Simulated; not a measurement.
# Fe2O2, PBE +U: a self-consistent calculation at fixed positions

Program: an electronic-structure code (development build), plane waves with its own PAW datasets. The cell is a known structure type with other elements put in, at an estimated volume. It was generated, and needn't be a real material.

## Input

Lengths are in Å, energies in eV and positions fractional. Keys for the starting density, mixing and convergence are left out.

```yaml
crystal:
  lattice:
    - [2.2138566, 2.2138566, 0.0]
    - [-2.2138566, 2.2138566, 0.0]
    - [0.0, 0.0, 4.42771319]
  atoms:
    - { symbol: Fe, position: [0.0, 0.0, 0.0], spin: 4.0 }
    - { symbol: Fe, position: [0.5, 0.5, 0.5], spin: 4.0 }
    - { symbol: O, position: [0.0, 0.0, 0.5] }
    - { symbol: O, position: [0.5, 0.5, 0.0] }
kpoints:
  mp_grid: { grid: [6, 6, 4], shift: [0.5, 0.5, 0.5] }
magnetization:
  spin_polarized: true
scf:
  occupations: { method: fermi_dirac, width: 0.0334 }
hamiltonian:
  pseudopotentials: { kind: paw }
  xc: pbe
  hubbard:
    projectors: all-electron-ortho-atomic
    sites: [{ species: Fe, l: d, u_eff: 2.29 }]
basis:
  ecutwfc: 420
```

## Result

- Free energy: -10092.6064 eV per cell, -2523.1516 eV per atom (its zero depends on the PAW datasets)
- Energy extrapolated to zero smearing: -10092.6064 eV per cell
- Valence electrons: 44
- k-points at the start of the run: 72 (the crystal's symmetry wasn't imposed)
- Spin: collinear
- Total spin moment of the cell: about 8.0 μB

Electrons near each atom are the smooth valence density's integral over a sphere (radii in Å: Fe 1.40, O 0.95). The spheres may overlap, only waves up to 11 Å⁻¹ are summed, and the values aren't ionic charges. The spin moments are the program's own, from other spheres that don't overlap.

| Atom | Electrons | Spin moment, μB |
|---|---|---|
| Fe 1 | 15.26 | 3.50 |
| Fe 2 | 15.26 | 3.50 |
| O 3 | 5.66 | 0.23 |
| O 4 | 5.66 | 0.23 |

Long-wave Fourier components of the smooth valence density, as its integral over the cell times exp(-iG·r), in electrons:

| h k l | d, Å | Re | Im |
|---|---|---|---|
| 0 1 1 | 2.556 | 12.6 | 0.00 |
| 0 1 -1 | 2.556 | 12.6 | 0.00 |
| 1 0 1 | 2.556 | 12.7 | 0.00 |
| 1 0 -1 | 2.556 | 12.5 | 0.00 |
| 1 1 0 | 2.214 | 25.3 | 0.00 |
| 1 -1 0 | 2.214 | 25.3 | 0.00 |
| 0 0 2 | 2.214 | 25.3 | 0.00 |
| 1 1 1 | 1.980 | 0.23 | 0.00 |
| 1 -1 1 | 1.980 | -0.23 | 0.00 |
| 0 1 2 | 1.808 | 0.15 | 0.00 |
| 0 1 -2 | 1.808 | -0.15 | 0.00 |
| 0 2 0 | 1.565 | 16.8 | 0.00 |
| 2 0 0 | 1.565 | 16.7 | 0.00 |
| 1 1 2 | 1.565 | 16.9 | 0.00 |

This state isn't known to be the ground state.
